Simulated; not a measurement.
# Gd2Si2Ti2, PBE: a self-consistent calculation at fixed positions

Program: an electronic-structure code (development build), plane waves with its own PAW datasets. The cell is a known structure type with other elements put in, then strained and with its atoms displaced. It was generated, and needn't be a real material.

## Input

Lengths are in Å, energies in eV and positions fractional. Keys for the starting density, mixing and convergence are left out.

```yaml
crystal:
  lattice:
    - [0.023173, 3.86332, -0.029939]
    - [3.920451, 0.023173, 0.025001]
    - [1.924248, 2.000207, -7.644644]
  atoms:
    - { symbol: Gd, position: [0.294537, 0.255071, 0.368623] }
    - { symbol: Gd, position: [0.665755, 0.68302, 0.606866] }
    - { symbol: Si, position: [0.168846, 0.122791, 0.739468] }
    - { symbol: Si, position: [0.88512, 0.813997, 0.241257] }
    - { symbol: Ti, position: [0.998246, 0.444921, 0.006654] }
    - { symbol: Ti, position: [0.460664, 0.999433, 0.0188] }
kpoints:
  mp_grid: { grid: [5, 5, 3], shift: [0.5, 0.5, 0.0] }
magnetization:
  spin_polarized: false
scf:
  occupations: { method: fermi_dirac }
  lower_state_search: "off"
hamiltonian:
  pseudopotentials: { kind: paw }
  xc: pbe
basis:
  ecutwfc: 420
```

## Result

- Free energy: -24923.9071 eV per cell, -4153.9845 eV per atom (its zero depends on the PAW datasets)
- Energy extrapolated to zero smearing: -24923.1302 eV per cell
- Valence electrons: 68
- k-points at the start of the run: 38
- Spin: not polarised

Electrons near each atom are the smooth valence density's integral over a sphere (radii in Å: Gd 1.40, Si 1.40, Ti 1.40). The spheres may overlap, only waves up to 11 Å⁻¹ are summed, and the values aren't ionic charges.

| Atom | Electrons |
|---|---|
| Gd 1 | 16.04 |
| Gd 2 | 16.02 |
| Si 3 | 3.44 |
| Si 4 | 3.66 |
| Ti 5 | 10.99 |
| Ti 6 | 11.04 |

Long-wave Fourier components of the smooth valence density, as its integral over the cell times exp(-iG·r), in electrons:

| h k l | d, Å | Re | Im |
|---|---|---|---|
| 0 0 1 | 7.641 | -1.98 | -3.61 |
| 0 0 2 | 3.821 | 15.0 | -3.01 |
| 0 1 0 | 3.809 | -2.96 | -3.60 |
| 0 1 1 | 3.785 | -8.71 | -6.14 |
| 1 0 1 | 3.759 | -5.32 | -3.44 |
| 1 0 0 | 3.731 | -7.22 | -3.68 |
| 0 1 -1 | 3.126 | 16.3 | -0.11 |
| 1 0 2 | 3.101 | 16.8 | 4.75 |
| 0 1 2 | 3.088 | 18.1 | 2.89 |
| 1 0 -1 | 3.055 | 18.2 | -0.89 |
| 1 1 1 | 2.768 | 6.36 | 4.57 |
| 1 -1 0 | 2.735 | 7.66 | -1.37 |
| 1 1 2 | 2.604 | -22.9 | -7.26 |
| 1 1 0 | 2.601 | -26.7 | -8.50 |

This state isn't known to be the ground state.
